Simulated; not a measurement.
# Tb2Cd2B2S8, revPBE: a self-consistent calculation at fixed positions

Program: an electronic-structure code (development build), plane waves with its own PAW datasets. The cell is a known structure type with other elements put in, at an estimated volume. It was generated, and needn't be a real material.

## Input

Lengths are in Å, energies in eV and positions fractional. Keys for the starting density, mixing and convergence are left out.

```yaml
crystal:
  lattice:
    - [-9.955671, 0.0, 0.0]
    - [0.0, -4.916352, 3.083836]
    - [0.0, 4.916352, 3.083836]
  atoms:
    - { symbol: Tb, position: [0.0, 0.0, 0.0] }
    - { symbol: Tb, position: [0.5, 0.0, 0.0] }
    - { symbol: Cd, position: [0.25, 0.61211, 0.27383] }
    - { symbol: Cd, position: [0.75, 0.27383, 0.61211] }
    - { symbol: B, position: [0.25, 0.2701, 0.7057] }
    - { symbol: B, position: [0.75, 0.7057, 0.2701] }
    - { symbol: S, position: [0.5834, 0.9133, 0.4641] }
    - { symbol: S, position: [0.4166, 0.4641, 0.9133] }
    - { symbol: S, position: [0.9166, 0.9133, 0.4641] }
    - { symbol: S, position: [0.0834, 0.4641, 0.9133] }
    - { symbol: S, position: [0.25, 0.9147, 0.7091] }
    - { symbol: S, position: [0.75, 0.7091, 0.9147] }
    - { symbol: S, position: [0.25, 0.1958, 0.3282] }
    - { symbol: S, position: [0.75, 0.3282, 0.1958] }
kpoints:
  mp_grid: { grid: [2, 4, 4], shift: [0.5, 0.5, 0.5] }
magnetization:
  spin_polarized: false
scf:
  occupations: { method: fermi_dirac }
  lower_state_search: "off"
hamiltonian:
  pseudopotentials: { kind: paw }
  xc: revpbe
basis:
  ecutwfc: 420
```

## Result

- Free energy: -43975.8403 eV per cell, -3141.1314 eV per atom (its zero depends on the PAW datasets)
- Energy extrapolated to zero smearing: -43974.9607 eV per cell
- Valence electrons: 132
- k-points at the start of the run: 6
- Spin: not polarised

Electrons near each atom are the smooth valence density's integral over a sphere (radii in Å: Tb 1.40, Cd 1.40, B 1.15, S 1.32). The spheres may overlap, only waves up to 11 Å⁻¹ are summed, and the values aren't ionic charges.

| Atom | Electrons |
|---|---|
| Tb 1 | 16.66 |
| Tb 2 | 16.66 |
| Cd 3 | 18.86 |
| Cd 4 | 18.86 |
| B 5 | 2.71 |
| B 6 | 2.71 |
| S 7 | 5.35 |
| S 8 | 5.35 |
| S 9 | 5.35 |
| S 10 | 5.35 |
| S 11 | 5.43 |
| S 12 | 5.43 |
| S 13 | 5.37 |
| S 14 | 5.37 |

Long-wave Fourier components of the smooth valence density, as its integral over the cell times exp(-iG·r), in electrons:

| h k l | d, Å | Re | Im |
|---|---|---|---|
| 0 0 1 | 5.225 | 15.6 | -4.78 |
| 0 1 0 | 5.225 | 15.6 | -4.78 |
| 2 0 0 | 4.978 | -16.7 | 0.00 |
| 0 1 -1 | 4.916 | 0.13 | 0.00 |
| 1 0 1 | 4.626 | -17.7 | -9.49 |
| 1 0 -1 | 4.626 | 17.7 | -9.49 |
| 1 1 0 | 4.626 | 17.7 | 9.49 |
| 1 -1 0 | 4.626 | -17.7 | 9.49 |
| 1 1 -1 | 4.408 | -25.3 | 0.00 |
| 1 -1 1 | 4.408 | 25.3 | 0.00 |
| 2 0 1 | 3.604 | 38.4 | 7.38 |
| 2 0 -1 | 3.604 | 38.4 | -7.38 |
| 2 1 0 | 3.604 | 38.4 | 7.38 |
| 2 -1 0 | 3.604 | 38.4 | -7.38 |

This state isn't known to be the ground state.
